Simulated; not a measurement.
# ORh, a composed functional: a self-consistent calculation at fixed positions

Program: an electronic-structure code (development build), plane waves with its own PAW datasets. The cell is a known structure type with other elements put in, then strained and with its atoms displaced. It was generated, and needn't be a real material.

## Input

Lengths are in Å, energies in eV and positions fractional. Keys for the starting density, mixing and convergence are left out.

```yaml
crystal:
  lattice:
    - [0.032168, 2.198488, 2.180014]
    - [2.175063, -0.035371, 2.247554]
    - [2.081967, 2.172931, 0.057725]
  atoms:
    - { symbol: O, position: [0.493899, 0.461617, 0.506442], spin: 0.0 }
    - { symbol: Rh, position: [0.04178, 0.936065, 0.073066], spin: 1.0 }
kpoints:
  mp_grid: { grid: [7, 7, 7], shift: [0, 0, 0] }
magnetization:
  spin_polarized: true
scf:
  occupations: { method: fermi_dirac }
hamiltonian:
  pseudopotentials: { kind: paw }
  xc: { preset: r2scan0, exx: 0.287 }
basis:
  ecutwfc: 500
```

## Result

- Free energy: -6979.1016 eV per cell, -3489.5508 eV per atom (its zero depends on the PAW datasets)
- Energy extrapolated to zero smearing: -6979.1002 eV per cell
- Valence electrons: 23
- k-points at the start of the run: 172
- Spin: collinear
- Total spin moment of the cell: about 1.0 μB

Electrons near each atom are the smooth valence density's integral over a sphere (radii in Å: O 0.95, Rh 1.40). The spheres may overlap, only waves up to 11 Å⁻¹ are summed, and the values aren't ionic charges. The spin moments are the program's own, from other spheres that don't overlap.

| Atom | Electrons | Spin moment, μB |
|---|---|---|
| O 1 | 5.78 | -0.02 |
| Rh 2 | 16.46 | 0.76 |

Long-wave Fourier components of the smooth valence density, as its integral over the cell times exp(-iG·r), in electrons:

| h k l | d, Å | Re | Im |
|---|---|---|---|
| 0 1 0 | 2.577 | 4.75 | 2.72 |
| 1 1 1 | 2.522 | 4.84 | -3.81 |
| 1 0 0 | 2.470 | 4.79 | -2.48 |
| 0 0 1 | 2.431 | 4.07 | -3.74 |
| 1 0 1 | 2.203 | 9.21 | -5.14 |
| 1 1 0 | 2.182 | 10.7 | 1.98 |
| 0 1 1 | 2.109 | 10.4 | 0.22 |
| 1 2 1 | 1.563 | 5.97 | 1.26 |
| 0 1 -1 | 1.553 | 4.60 | 3.72 |
| 2 1 1 | 1.548 | 5.31 | -1.75 |
| 1 -1 0 | 1.545 | 5.18 | -2.96 |
| 1 1 2 | 1.502 | 4.51 | -2.34 |
| 1 0 -1 | 1.474 | 5.30 | 0.85 |
| 1 -1 1 | 1.341 | -0.08 | -2.13 |

This state isn't known to be the ground state.
